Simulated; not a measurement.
# Bi5Er5F5Be2Rb, a composed functional: a self-consistent calculation at fixed positions

Program: an electronic-structure code (development build), plane waves with its own PAW datasets. The cell is a stack of two films. It was generated, and needn't be a real material.

## Input

Lengths are in Å, energies in eV and positions fractional. Keys for the starting density, mixing and convergence are left out.

```yaml
crystal:
  lattice:
    - [4.656576, -0.042639, -0.0238]
    - [2.266906, 3.862597, -0.000373]
    - [-0.128948, 0.07077, 24.353199]
  atoms:
    - { symbol: Bi, position: [0.660162, 0.469509, 0.033689] }
    - { symbol: Bi, position: [0.97459, 0.838386, 0.171785] }
    - { symbol: Bi, position: [0.355377, 0.125363, 0.305595] }
    - { symbol: Bi, position: [0.64463, 0.485423, 0.449057] }
    - { symbol: Bi, position: [0.028696, 0.763381, 0.584688] }
    - { symbol: Er, position: [0.343103, 0.145022, 0.107477] }
    - { symbol: Er, position: [0.692544, 0.464952, 0.241072] }
    - { symbol: Er, position: [0.954659, 0.835485, 0.374625] }
    - { symbol: Er, position: [0.339367, 0.144477, 0.523073] }
    - { symbol: Er, position: [0.662804, 0.504344, 0.650481] }
    - { symbol: F, position: [0.289557, 0.002292, 0.852908] }
    - { symbol: F, position: [0.613021, 0.614878, 0.921224] }
    - { symbol: Be, position: [0.733481, 0.268094, 0.945946] }
    - { symbol: F, position: [0.675575, 0.339824, 0.738716] }
    - { symbol: F, position: [0.045931, 0.021243, 0.929912] }
    - { symbol: Be, position: [0.367579, 0.951386, 0.903993] }
    - { symbol: F, position: [0.495368, 0.130524, 0.924778] }
    - { symbol: Rb, position: [0.030957, 0.656883, 0.789984] }
kpoints:
  mp_grid: { grid: [5, 5, 1], shift: [0.5, 0.0, 0.0] }
magnetization:
  spin_polarized: false
scf:
  occupations: { method: gaussian, width: 0.2127 }
  lower_state_search: "off"
hamiltonian:
  pseudopotentials: { kind: paw }
  xc:
    exchange: { pbe: { weight: 1.0, kappa: 0.974, mu: 0.1464 } }
    correlation: lda
basis:
  ecutwfc: 420
```

## Result

- Free energy: -129720.4570 eV per cell, -7206.6921 eV per atom (its zero depends on the PAW datasets)
- Energy extrapolated to zero smearing: -129719.3379 eV per cell
- Valence electrons: 233
- k-points at the start of the run: 13
- Spin: not polarised

Electrons near each atom are the smooth valence density's integral over a sphere (radii in Å: Bi 1.40, Er 1.40, F 0.96, Be 1.31, Rb 1.40). The spheres may overlap, only waves up to 11 Å⁻¹ are summed, and the values aren't ionic charges.

| Atom | Electrons |
|---|---|
| Bi 1 | 13.04 |
| Bi 2 | 13.13 |
| Bi 3 | 13.14 |
| Bi 4 | 13.06 |
| Bi 5 | 13.20 |
| Er 6 | 20.02 |
| Er 7 | 20.05 |
| Er 8 | 20.00 |
| Er 9 | 20.05 |
| Er 10 | 20.03 |
| F 11 | 6.90 |
| F 12 | 6.93 |
| Be 13 | 6.19 |
| F 14 | 6.69 |
| F 15 | 6.93 |
| Be 16 | 10.36 |
| F 17 | 6.95 |
| Rb 18 | 7.45 |

Long-wave Fourier components of the smooth valence density, as its integral over the cell times exp(-iG·r), in electrons:

| h k l | d, Å | Re | Im |
|---|---|---|---|
| 0 0 1 | 24.352 | -13.9 | -25.0 |
| 0 0 2 | 12.176 | 7.96 | -11.4 |
| 0 0 3 | 8.117 | -1.73 | 17.9 |
| 0 0 4 | 6.088 | -16.9 | 1.31 |
| 0 0 5 | 4.870 | -13.0 | 4.85 |
| 0 0 6 | 4.059 | -17.0 | 0.30 |
| 1 0 0 | 4.037 | -19.2 | 16.0 |
| 1 0 -1 | 3.991 | -9.49 | 0.32 |
| 1 0 1 | 3.975 | -11.1 | -8.49 |
| 1 1 0 | 3.950 | 3.85 | -18.6 |
| 1 1 -1 | 3.902 | -9.94 | -23.6 |
| 1 1 1 | 3.895 | 9.70 | -3.27 |
| 0 1 0 | 3.883 | -4.42 | -9.22 |
| 1 0 -2 | 3.846 | -13.8 | -30.4 |

This state isn't known to be the ground state.
